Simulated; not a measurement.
# Si4Ag3Gd2, PBE: a self-consistent calculation at fixed positions

Program: an electronic-structure code (development build), plane waves with its own PAW datasets. The cell is a crystal's, with a point defect. It was generated, and needn't be a real material.

## Input

Lengths are in Å, energies in eV and positions fractional. Keys for the starting density, mixing and convergence are left out.

```yaml
crystal:
  lattice:
    - [-0.026238, 8.097072, -0.062295]
    - [4.067733, -0.013119, -0.145162]
    - [2.214556, 2.057887, -5.373717]
  atoms:
    - { symbol: Si, position: [0.194216, 0.329122, 0.24817] }
    - { symbol: Si, position: [0.707887, 0.407571, 0.234555] }
    - { symbol: Si, position: [0.295889, 0.636927, 0.770506] }
    - { symbol: Si, position: [0.824734, 0.68933, 0.728838] }
    - { symbol: Ag, position: [0.870243, 0.285046, 0.457105] }
    - { symbol: Ag, position: [0.116768, 0.684313, 0.502748] }
    - { symbol: Ag, position: [0.602976, 0.680748, 0.533869] }
    - { symbol: Gd, position: [0.025382, 0.012282, 0.975406] }
    - { symbol: Gd, position: [0.496238, 0.031515, 0.99803] }
kpoints:
  mp_grid: { grid: [3, 5, 4], shift: [0.5, 0.5, 0.0] }
magnetization:
  spin_polarized: false
scf:
  occupations: { method: fermi_dirac }
  lower_state_search: "off"
hamiltonian:
  pseudopotentials: { kind: paw }
  xc: pbe
basis:
  ecutwfc: 420
```

## Result

- Free energy: -43965.8926 eV per cell, -4885.0992 eV per atom (its zero depends on the PAW datasets)
- Energy extrapolated to zero smearing: -43965.0457 eV per cell
- Valence electrons: 109
- k-points at the start of the run: 31
- Spin: not polarised

Electrons near each atom are the smooth valence density's integral over a sphere (radii in Å: Si 1.40, Ag 1.40, Gd 1.40). The spheres may overlap, only waves up to 11 Å⁻¹ are summed, and the values aren't ionic charges.

| Atom | Electrons |
|---|---|
| Si 1 | 3.51 |
| Si 2 | 3.66 |
| Si 3 | 3.43 |
| Si 4 | 3.67 |
| Ag 5 | 18.68 |
| Ag 6 | 18.53 |
| Ag 7 | 18.41 |
| Gd 8 | 15.90 |
| Gd 9 | 15.82 |

Long-wave Fourier components of the smooth valence density, as its integral over the cell times exp(-iG·r), in electrons:

| h k l | d, Å | Re | Im |
|---|---|---|---|
| 1 0 0 | 7.520 | 11.7 | 8.52 |
| 1 0 1 | 5.351 | -8.96 | -16.6 |
| 0 0 1 | 5.275 | -18.8 | 1.81 |
| 0 1 1 | 3.883 | 27.1 | -14.2 |
| 2 0 1 | 3.799 | 22.5 | 14.1 |
| 2 0 0 | 3.760 | 23.3 | -16.8 |
| 1 0 -1 | 3.718 | -11.0 | -8.45 |
| 0 1 0 | 3.702 | 5.23 | 9.18 |
| 1 1 1 | 3.609 | -10.7 | 9.88 |
| 1 -1 0 | 3.553 | -11.4 | 4.10 |
| 1 -1 -1 | 3.310 | 11.3 | -17.1 |
| 1 1 0 | 3.129 | 8.05 | -11.7 |
| 2 -1 0 | 2.877 | -12.3 | 2.41 |
| 2 1 1 | 2.856 | -10.3 | -17.3 |

This state isn't known to be the ground state.
